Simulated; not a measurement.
# Pb2Se4Ga, PBE: a self-consistent calculation at fixed positions

Program: an electronic-structure code (development build), plane waves with its own PAW datasets. The cell is a known structure type with other elements put in, then strained and with its atoms displaced. It was generated, and needn't be a real material.

## Input

Lengths are in Å, energies in eV and positions fractional. Keys for the starting density, mixing and convergence are left out.

```yaml
crystal:
  lattice:
    - [-0.020093, 5.773806, -0.146858]
    - [5.831, -0.020093, 0.053735]
    - [2.851704, 3.023753, -5.895524]
  atoms:
    - { symbol: Pb, position: [0.49484, 0.539514, 0.000856] }
    - { symbol: Pb, position: [0.238254, 0.780415, 0.536254] }
    - { symbol: Se, position: [0.891406, 0.305136, 0.762641] }
    - { symbol: Se, position: [0.685426, 0.616882, 0.2624] }
    - { symbol: Se, position: [0.351756, 0.916989, 0.732499] }
    - { symbol: Se, position: [0.050487, 0.1521, 0.229452] }
    - { symbol: Ga, position: [0.798451, 0.26717, 0.484527] }
kpoints:
  mp_grid: { grid: [4, 4, 3], shift: [0.0, 0.0, 0.0] }
magnetization:
  spin_polarized: false
scf:
  occupations: { method: fermi_dirac }
  lower_state_search: "off"
hamiltonian:
  pseudopotentials: { kind: paw }
  xc: pbe
basis:
  ecutwfc: 420
```

## Result

- Free energy: -49471.5244 eV per cell, -7067.3606 eV per atom (its zero depends on the PAW datasets)
- Energy extrapolated to zero smearing: -49471.4681 eV per cell
- Valence electrons: 105
- k-points at the start of the run: 26
- Spin: not polarised

Electrons near each atom are the smooth valence density's integral over a sphere (radii in Å: Pb 1.40, Se 1.40, Ga 1.40). The spheres may overlap, only waves up to 11 Å⁻¹ are summed, and the values aren't ionic charges.

| Atom | Electrons |
|---|---|
| Pb 1 | 12.02 |
| Pb 2 | 12.29 |
| Se 3 | 14.99 |
| Se 4 | 15.04 |
| Se 5 | 15.42 |
| Se 6 | 15.17 |
| Ga 7 | 12.42 |

Long-wave Fourier components of the smooth valence density, as its integral over the cell times exp(-iG·r), in electrons:

| h k l | d, Å | Re | Im |
|---|---|---|---|
| 0 0 1 | 5.843 | -10.9 | 1.37 |
| 1 0 1 | 5.279 | 3.15 | -5.16 |
| 0 1 0 | 5.255 | -4.73 | -5.83 |
| 0 1 1 | 5.179 | -10.5 | 9.54 |
| 1 0 0 | 5.072 | 3.49 | 5.48 |
| 1 -1 0 | 4.113 | -10.9 | 5.94 |
| 1 1 1 | 4.088 | -7.66 | 7.26 |
| 1 -1 1 | 3.443 | 27.7 | -37.1 |
| 1 1 2 | 3.386 | 20.5 | 35.3 |
| 1 1 0 | 3.314 | 27.0 | -51.1 |
| 1 0 2 | 3.306 | -24.1 | -4.11 |
| 1 -1 -1 | 3.289 | 24.1 | 45.7 |
| 0 1 -1 | 3.266 | -8.92 | -8.16 |
| 0 1 2 | 3.212 | -6.55 | -0.11 |

This state isn't known to be the ground state.
